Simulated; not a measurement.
# Ti8O16, PBE +U: a self-consistent calculation at fixed positions

Program: an electronic-structure code (development build), plane waves with its own PAW datasets. The cell is a crystal's, with a point defect. It was generated, and needn't be a real material.

## Input

Lengths are in Å, energies in eV and positions fractional. Keys for the starting density, mixing and convergence are left out.

```yaml
crystal:
  lattice:
    - [4.58868839, 4.58868839, 0.0]
    - [-4.58868839, 4.58868839, 0.0]
    - [0.0, 0.0, 5.91940802]
  atoms:
    - { symbol: Ti, position: [0.0, 0.0, 0.0], spin: 1.0 }
    - { symbol: Ti, position: [0.0, 0.0, 0.5] }
    - { symbol: Ti, position: [0.5, 0.5, 0.0] }
    - { symbol: Ti, position: [0.5, 0.5, 0.5] }
    - { symbol: Ti, position: [0.5, 0.0, 0.25] }
    - { symbol: Ti, position: [0.5, 0.0, 0.75] }
    - { symbol: Ti, position: [0.0, 0.5, 0.25] }
    - { symbol: Ti, position: [0.0, 0.5, 0.75] }
    - { symbol: O, position: [0.32039981, 0.0, 0.0] }
    - { symbol: O, position: [0.304, 0.0, 0.5] }
    - { symbol: O, position: [0.804, 0.5, 0.0] }
    - { symbol: O, position: [0.804, 0.5, 0.5] }
    - { symbol: O, position: [0.67960019, 0.0, 0.0] }
    - { symbol: O, position: [0.696, 0.0, 0.5] }
    - { symbol: O, position: [0.196, 0.5, 0.0] }
    - { symbol: O, position: [0.196, 0.5, 0.5] }
    - { symbol: O, position: [0.5, 0.696, 0.25] }
    - { symbol: O, position: [0.5, 0.696, 0.75] }
    - { symbol: O, position: [0.0, 0.206689681, 0.263634797] }
    - { symbol: O, position: [0.0, 0.206689681, 0.736365203] }
    - { symbol: O, position: [0.5, 0.304, 0.25] }
    - { symbol: O, position: [0.5, 0.304, 0.75] }
    - { symbol: O, position: [0.0, 0.793310319, 0.263634797] }
    - { symbol: O, position: [0.0, 0.793310319, 0.736365203] }
kpoints:
  mp_grid: { grid: [3, 3, 3], shift: [0.5, 0.5, 0.5] }
magnetization:
  spin_polarized: true
scf:
  occupations: { method: gaussian, width: 0.0552 }
hamiltonian:
  pseudopotentials: { kind: paw }
  xc: pbe
  hubbard:
    projectors: all-electron-ortho-atomic
    sites: [{ species: Ti, l: d, u_eff: 5.59 }]
basis:
  ecutwfc: 420
total_charge: -1
```

## Result

- Free energy: -29061.0708 eV per cell, -1210.8779 eV per atom (its zero depends on the PAW datasets)
- Energy extrapolated to zero smearing: -29061.0708 eV per cell
- Valence electrons: 193
- k-points at the start of the run: 8
- Spin: collinear
- Total spin moment of the cell: about 1.0 μB

Electrons near each atom are the smooth valence density's integral over a sphere (radii in Å: Ti 1.40, O 0.95). The spheres may overlap, only waves up to 11 Å⁻¹ are summed, and the values aren't ionic charges. The spin moments are the program's own, from other spheres that don't overlap.

| Atom | Electrons | Spin moment, μB |
|---|---|---|
| Ti 1 | 11.29 | 0.72 |
| Ti 2 | 11.96 | 0.01 |
| Ti 3 | 11.87 | 0.00 |
| Ti 4 | 11.87 | 0.00 |
| Ti 5 | 12.10 | 0.00 |
| Ti 6 | 12.10 | 0.00 |
| Ti 7 | 12.08 | 0.01 |
| Ti 8 | 12.08 | 0.01 |
| O 9 | 5.87 | -0.01 |
| O 10 | 5.84 | 0.00 |
| O 11 | 5.84 | 0.00 |
| O 12 | 5.84 | 0.00 |
| O 13 | 5.87 | -0.01 |
| O 14 | 5.84 | 0.00 |
| O 15 | 5.84 | 0.00 |
| O 16 | 5.84 | 0.00 |
| O 17 | 5.84 | 0.00 |
| O 18 | 5.84 | 0.00 |
| O 19 | 5.84 | 0.00 |
| O 20 | 5.84 | 0.00 |
| O 21 | 5.84 | 0.00 |
| O 22 | 5.84 | 0.00 |
| O 23 | 5.84 | 0.00 |
| O 24 | 5.84 | 0.00 |

Long-wave Fourier components of the smooth valence density, as its integral over the cell times exp(-iG·r), in electrons:

| h k l | d, Å | Re | Im |
|---|---|---|---|
| 0 1 0 | 6.489 | -1.40 | 0.00 |
| 1 0 0 | 6.489 | -0.89 | 0.00 |
| 0 0 1 | 5.919 | -1.92 | 0.00 |
| 1 1 0 | 4.589 | -2.34 | 0.00 |
| 1 -1 0 | 4.589 | -2.34 | 0.00 |
| 0 1 1 | 4.373 | -0.41 | 0.00 |
| 0 1 -1 | 4.373 | -0.41 | 0.00 |
| 1 0 1 | 4.373 | -2.77 | 0.00 |
| 1 0 -1 | 4.373 | -2.77 | 0.00 |
| 1 1 1 | 3.627 | -1.32 | 0.00 |
| 1 1 -1 | 3.627 | -1.32 | 0.00 |
| 1 -1 1 | 3.627 | -1.32 | 0.00 |
| 1 -1 -1 | 3.627 | -1.32 | 0.00 |
| 0 2 0 | 3.245 | 66.5 | 0.00 |

This state isn't known to be the ground state.
